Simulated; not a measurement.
# Te2Mn2O7, a composed functional: a self-consistent calculation at fixed positions

Program: an electronic-structure code (development build), plane waves with its own PAW datasets. The cell is a known structure type with other elements put in, at an estimated volume. It was generated, and needn't be a real material.

## Input

Lengths are in Å, energies in eV and positions fractional. Keys for the starting density, mixing and convergence are left out.

```yaml
crystal:
  lattice:
    - [3.626624, 4.707665, 0.0]
    - [3.626624, -4.707665, 0.0]
    - [1.136827, 0.0, -5.035068]
  atoms:
    - { symbol: Te, position: [0.77188, 0.77188, 0.4066] }
    - { symbol: Te, position: [0.22812, 0.22812, 0.5934] }
    - { symbol: Mn, position: [0.69269, 0.30731, 0.0] }
    - { symbol: Mn, position: [0.30731, 0.69269, 0.0] }
    - { symbol: O, position: [0.6069, 0.6069, 0.7208] }
    - { symbol: O, position: [0.3931, 0.3931, 0.2792] }
    - { symbol: O, position: [0.0, 0.0, 0.5] }
    - { symbol: O, position: [0.6086, 0.926, 0.2164] }
    - { symbol: O, position: [0.074, 0.3914, 0.7836] }
    - { symbol: O, position: [0.3914, 0.074, 0.7836] }
    - { symbol: O, position: [0.926, 0.6086, 0.2164] }
kpoints:
  mp_grid: { grid: [3, 3, 4], shift: [0.5, 0.5, 0.0] }
magnetization:
  spin_polarized: false
scf:
  occupations: { method: fermi_dirac }
  lower_state_search: "off"
hamiltonian:
  pseudopotentials: { kind: paw }
  xc: { exchange: r2scan, correlation: pbe }
basis:
  ecutwfc: 500
```

## Result

- Free energy: -25760.2119 eV per cell, -2341.8374 eV per atom (its zero depends on the PAW datasets)
- Energy extrapolated to zero smearing: -25760.0473 eV per cell
- Valence electrons: 104
- k-points at the start of the run: 14
- Spin: not polarised

Electrons near each atom are the smooth valence density's integral over a sphere (radii in Å: Te 1.40, Mn 1.40, O 0.95). The spheres may overlap, only waves up to 11 Å⁻¹ are summed, and the values aren't ionic charges.

| Atom | Electrons |
|---|---|
| Te 1 | 15.63 |
| Te 2 | 15.63 |
| Mn 3 | 13.80 |
| Mn 4 | 13.80 |
| O 5 | 5.79 |
| O 6 | 5.79 |
| O 7 | 5.99 |
| O 8 | 5.78 |
| O 9 | 5.78 |
| O 10 | 5.78 |
| O 11 | 5.78 |

Long-wave Fourier components of the smooth valence density, as its integral over the cell times exp(-iG·r), in electrons:

| h k l | d, Å | Re | Im |
|---|---|---|---|
| 0 1 0 | 5.656 | -7.63 | 0.00 |
| 1 0 0 | 5.656 | -7.63 | 0.00 |
| 0 0 1 | 5.035 | 2.00 | 0.00 |
| 1 -1 0 | 4.708 | 12.5 | 0.00 |
| 0 1 1 | 4.140 | 2.57 | 0.00 |
| 1 0 1 | 4.140 | 2.57 | 0.00 |
| 1 1 0 | 3.538 | -9.48 | 0.00 |
| 0 1 -1 | 3.470 | -28.9 | 0.00 |
| 1 0 -1 | 3.470 | -28.9 | 0.00 |
| 1 -1 1 | 3.439 | -41.7 | 0.00 |
| 1 -1 -1 | 3.439 | -41.7 | 0.00 |
| 1 1 1 | 3.251 | 44.2 | 0.00 |
| 1 -2 0 | 2.869 | 15.9 | 0.00 |
| 2 -1 0 | 2.869 | 15.9 | 0.00 |

This state isn't known to be the ground state.
